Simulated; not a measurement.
# B4Pd4Ir4, LDA with spin-orbit coupling: a self-consistent calculation at fixed positions

Program: an electronic-structure code (development build), plane waves with its own PAW datasets. The cell is strained, with displaced atoms. It was generated, and needn't be a real material.

## Input

Lengths are in Å, energies in eV and positions fractional. Keys for the starting density, mixing and convergence are left out.

```yaml
crystal:
  lattice:
    - [-0.155042, 4.367992, 3.253128]
    - [0.094681, -4.287946, 3.14709]
    - [4.915015, -0.184245, -3.246289]
  atoms:
    - { symbol: B, position: [0.700561, 0.306177, 0.967212] }
    - { symbol: B, position: [0.362469, 0.747401, 0.034854] }
    - { symbol: B, position: [0.4884, 0.594543, 0.537697] }
    - { symbol: B, position: [0.078034, 0.964571, 0.461877] }
    - { symbol: Pd, position: [0.876447, 0.5298, 0.729102] }
    - { symbol: Pd, position: [0.805505, 0.122988, 0.264585] }
    - { symbol: Pd, position: [0.882401, 0.054242, 0.768326] }
    - { symbol: Pd, position: [0.275794, 0.104189, 0.227825] }
    - { symbol: Ir, position: [0.65216, 0.608135, 0.256796] }
    - { symbol: Ir, position: [0.35504, 0.366216, 0.733232] }
    - { symbol: Ir, position: [0.132961, 0.603295, 0.249827] }
    - { symbol: Ir, position: [0.383614, 0.886361, 0.761706] }
kpoints:
  mp_grid: { grid: [4, 4, 4], shift: [0.5, 0.0, 0.0] }
magnetization:
  noncollinear: true
  spin_orbit: true
scf:
  occupations: { method: gaussian, width: 0.013 }
hamiltonian:
  pseudopotentials: { kind: paw_fr }
  xc: lda
basis:
  ecutwfc: 420
```

## Result

- Free energy: -74763.2525 eV per cell, -6230.2710 eV per atom (its zero depends on the PAW datasets)
- Energy extrapolated to zero smearing: -74763.2523 eV per cell
- Valence electrons: 152
- k-points at the start of the run: 32
- Spin: spinor wavefunctions, with every site's spin moment under 0.01 μB

Electrons near each atom are the smooth valence density's integral over a sphere (radii in Å: B 1.15, Pd 1.40, Ir 1.40). The spheres may overlap, only waves up to 11 Å⁻¹ are summed, and the values aren't ionic charges.

| Atom | Electrons |
|---|---|
| B 1 | 3.69 |
| B 2 | 3.49 |
| B 3 | 3.54 |
| B 4 | 3.73 |
| Pd 5 | 17.67 |
| Pd 6 | 17.87 |
| Pd 7 | 17.66 |
| Pd 8 | 17.70 |
| Ir 9 | 16.58 |
| Ir 10 | 16.77 |
| Ir 11 | 16.65 |
| Ir 12 | 16.83 |

Long-wave Fourier components of the smooth valence density, as its integral over the cell times exp(-iG·r), in electrons:

| h k l | d, Å | Re | Im |
|---|---|---|---|
| 0 0 1 | 4.878 | -0.50 | -0.14 |
| 1 0 -1 | 4.688 | -0.84 | -0.49 |
| 0 1 0 | 4.546 | 1.49 | -4.46 |
| 1 0 0 | 4.499 | 4.99 | 0.49 |
| 0 1 -1 | 4.473 | 3.88 | 0.24 |
| 1 -1 0 | 4.322 | -0.82 | 0.87 |
| 1 -1 -1 | 3.332 | -2.30 | 1.97 |
| 1 1 -1 | 3.199 | 1.42 | 1.10 |
| 1 -1 1 | 3.145 | -5.67 | -1.52 |
| 1 0 -2 | 2.821 | -0.68 | -4.08 |
| 0 1 1 | 2.765 | 3.88 | -2.90 |
| 0 1 -2 | 2.715 | -1.62 | -0.90 |
| 1 0 1 | 2.698 | -3.17 | -1.56 |
| 1 1 -2 | 2.697 | 6.63 | -5.78 |

This state isn't known to be the ground state.
